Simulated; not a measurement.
# Cu2O4Cr2, r2SCAN +U: a self-consistent calculation at fixed positions

Program: an electronic-structure code (development build), plane waves with its own PAW datasets. The cell is strained, with displaced atoms. It was generated, and needn't be a real material.

## Input

Lengths are in Å, energies in eV and positions fractional. Keys for the starting density, mixing and convergence are left out.

```yaml
crystal:
  lattice:
    - [4.441521, 2.576822, -0.005826]
    - [-1.474669, 2.566711, 0.00159]
    - [1.473399, 0.85836, 5.707053]
  atoms:
    - { symbol: Cu, position: [0.984069, 0.951315, 0.010051] }
    - { symbol: Cu, position: [0.493439, 0.486328, 0.006129] }
    - { symbol: O, position: [0.39914, 0.51022, 0.315748] }
    - { symbol: O, position: [0.891757, 0.010246, 0.321185] }
    - { symbol: O, position: [0.124251, 0.017735, 0.664235] }
    - { symbol: O, position: [0.599857, 0.517352, 0.677968] }
    - { symbol: Cr, position: [0.005208, 0.497451, 0.498454] }
    - { symbol: Cr, position: [0.489236, 0.991758, 0.513103] }
kpoints:
  mp_grid: { grid: [4, 6, 3], shift: [0.5, 0.0, 0.5] }
magnetization:
  spin_polarized: false
scf:
  occupations: { method: fermi_dirac }
  lower_state_search: "off"
hamiltonian:
  pseudopotentials: { kind: paw }
  xc: r2scan
  hubbard:
    projectors: all-electron-ortho-atomic
    sites:
      - { species: Cr, l: d, u_eff: 6.26 }
      - { species: Cu, l: d, u_eff: 6.52 }
basis:
  ecutwfc: 500
```

## Result

- Free energy: -22288.7385 eV per cell, -2786.0923 eV per atom (its zero depends on the PAW datasets)
- Energy extrapolated to zero smearing: -22288.7100 eV per cell
- Valence electrons: 90
- k-points at the start of the run: 36
- Spin: not polarised

Electrons near each atom are the smooth valence density's integral over a sphere (radii in Å: Cu 1.40, O 0.95, Cr 1.40). The spheres may overlap, only waves up to 11 Å⁻¹ are summed, and the values aren't ionic charges.

| Atom | Electrons |
|---|---|
| Cu 1 | 18.88 |
| Cu 2 | 19.12 |
| O 3 | 5.82 |
| O 4 | 5.83 |
| O 5 | 5.85 |
| O 6 | 5.80 |
| Cr 7 | 14.14 |
| Cr 8 | 14.16 |

Eigenvalues of the Hubbard occupation matrices (for one spin):

- Cu 1 3d: 0.91 0.99 1.00 1.00 1.00
- Cu 2 3d: 0.90 0.99 0.99 1.00 1.00
- Cr 7 3d: 0.07 0.14 0.19 0.95 0.95
- Cr 8 3d: 0.14 0.17 0.35 0.44 0.99

Long-wave Fourier components of the smooth valence density, as the integral over the cell of the density times exp(-iG·r), in electrons:

| h k l | d, Å | Re | Im |
|---|---|---|---|
| 0 0 1 | 5.709 | 0.65 | -1.29 |
| 1 0 0 | 4.922 | -0.62 | -0.59 |
| 1 0 1 | 4.399 | 0.17 | 0.60 |
| 1 0 -1 | 3.292 | -0.92 | 3.85 |
| 0 1 0 | 2.960 | -0.91 | 3.43 |
| 0 0 2 | 2.854 | 35.7 | -4.82 |
| 1 0 2 | 2.847 | 0.44 | 0.87 |
| 0 1 1 | 2.629 | -0.53 | 3.05 |
| 0 1 -1 | 2.627 | -0.86 | 2.35 |
| 1 1 0 | 2.541 | 21.2 | 4.81 |
| 2 0 1 | 2.538 | 22.5 | 2.22 |
| 1 -1 0 | 2.533 | 22.5 | -2.24 |
| 2 0 0 | 2.461 | 45.2 | 4.22 |
| 1 1 1 | 2.461 | 45.3 | 5.52 |

A later search on this cell and these settings reached a state 55 meV per atom lower, so the state above isn't the ground state. Spin polarisation was switched off, and a magnetic state may lie much lower.
